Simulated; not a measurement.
# BiHgN3O6, PBE: a self-consistent calculation at fixed positions

Program: an electronic-structure code (development build), plane waves with its own PAW datasets. The cell is a known structure type with other elements put in, then strained and with its atoms displaced. It was generated, and needn't be a real material.

## Input

Lengths are in Å, energies in eV and positions fractional. Keys for the starting density, mixing and convergence are left out.

```yaml
crystal:
  lattice:
    - [5.352327, 0.063613, -0.010495]
    - [0.063613, 5.226314, -0.088982]
    - [-0.010495, -0.088982, 5.189358]
  atoms:
    - { symbol: Bi, position: [0.000527, 0.002407, 0.993807] }
    - { symbol: Hg, position: [0.503127, 0.502183, 0.497805] }
    - { symbol: "N", position: [0.006836, 0.50543, 0.496561] }
    - { symbol: "N", position: [0.504201, 0.00333, 0.503975] }
    - { symbol: "N", position: [0.504099, 0.501692, 0.002601] }
    - { symbol: O, position: [0.006536, 0.239544, 0.509706] }
    - { symbol: O, position: [0.005414, 0.763556, 0.489535] }
    - { symbol: O, position: [0.500431, 0.999956, 0.234326] }
    - { symbol: O, position: [0.502811, 0.996537, 0.761995] }
    - { symbol: O, position: [0.239685, 0.500155, 0.002291] }
    - { symbol: O, position: [0.758079, 0.497347, 0.00148] }
kpoints:
  mp_grid: { grid: [4, 4, 4], shift: [0.0, 0.0, 0.5] }
magnetization:
  spin_polarized: false
scf:
  occupations: { method: fermi_dirac, width: 0.013 }
  lower_state_search: "off"
hamiltonian:
  pseudopotentials: { kind: paw }
  xc: pbe
basis:
  ecutwfc: 420
```

## Result

- Free energy: -30740.7460 eV per cell, -2794.6133 eV per atom (its zero depends on the PAW datasets)
- Energy extrapolated to zero smearing: -30740.7418 eV per cell
- Valence electrons: 86
- k-points at the start of the run: 32
- Spin: not polarised

Electrons near each atom are the smooth valence density's integral over a sphere (radii in Å: Bi 1.40, Hg 1.40, N 1.02, O 0.95). The spheres may overlap, only waves up to 11 Å⁻¹ are summed, and the values aren't ionic charges.

| Atom | Electrons |
|---|---|
| Bi 1 | 12.45 |
| Hg 2 | 18.53 |
| N 3 | 5.25 |
| N 4 | 5.27 |
| N 5 | 5.19 |
| O 6 | 5.57 |
| O 7 | 5.64 |
| O 8 | 5.56 |
| O 9 | 5.66 |
| O 10 | 5.55 |
| O 11 | 5.63 |

Long-wave Fourier components of the smooth valence density, as its integral over the cell times exp(-iG·r), in electrons:

| h k l | d, Å | Re | Im |
|---|---|---|---|
| 1 0 0 | 5.351 | -8.89 | 0.03 |
| 0 1 0 | 5.223 | -8.70 | 0.17 |
| 0 0 1 | 5.187 | -8.49 | 0.00 |
| 1 1 0 | 3.783 | 11.1 | -0.39 |
| 0 1 -1 | 3.745 | 10.3 | -1.29 |
| 1 0 -1 | 3.731 | 10.6 | -0.24 |
| 1 0 1 | 3.718 | 10.3 | 0.61 |
| 1 -1 0 | 3.694 | 10.8 | 0.24 |
| 0 1 1 | 3.619 | 11.1 | 0.53 |
| 1 1 -1 | 3.097 | 2.27 | -0.30 |
| 1 -1 1 | 3.040 | 1.91 | 0.24 |
| 1 1 1 | 3.018 | 3.37 | -0.17 |
| 1 -1 -1 | 2.978 | 3.20 | 0.02 |
| 2 0 0 | 2.676 | 34.3 | -1.88 |

This state isn't known to be the ground state.
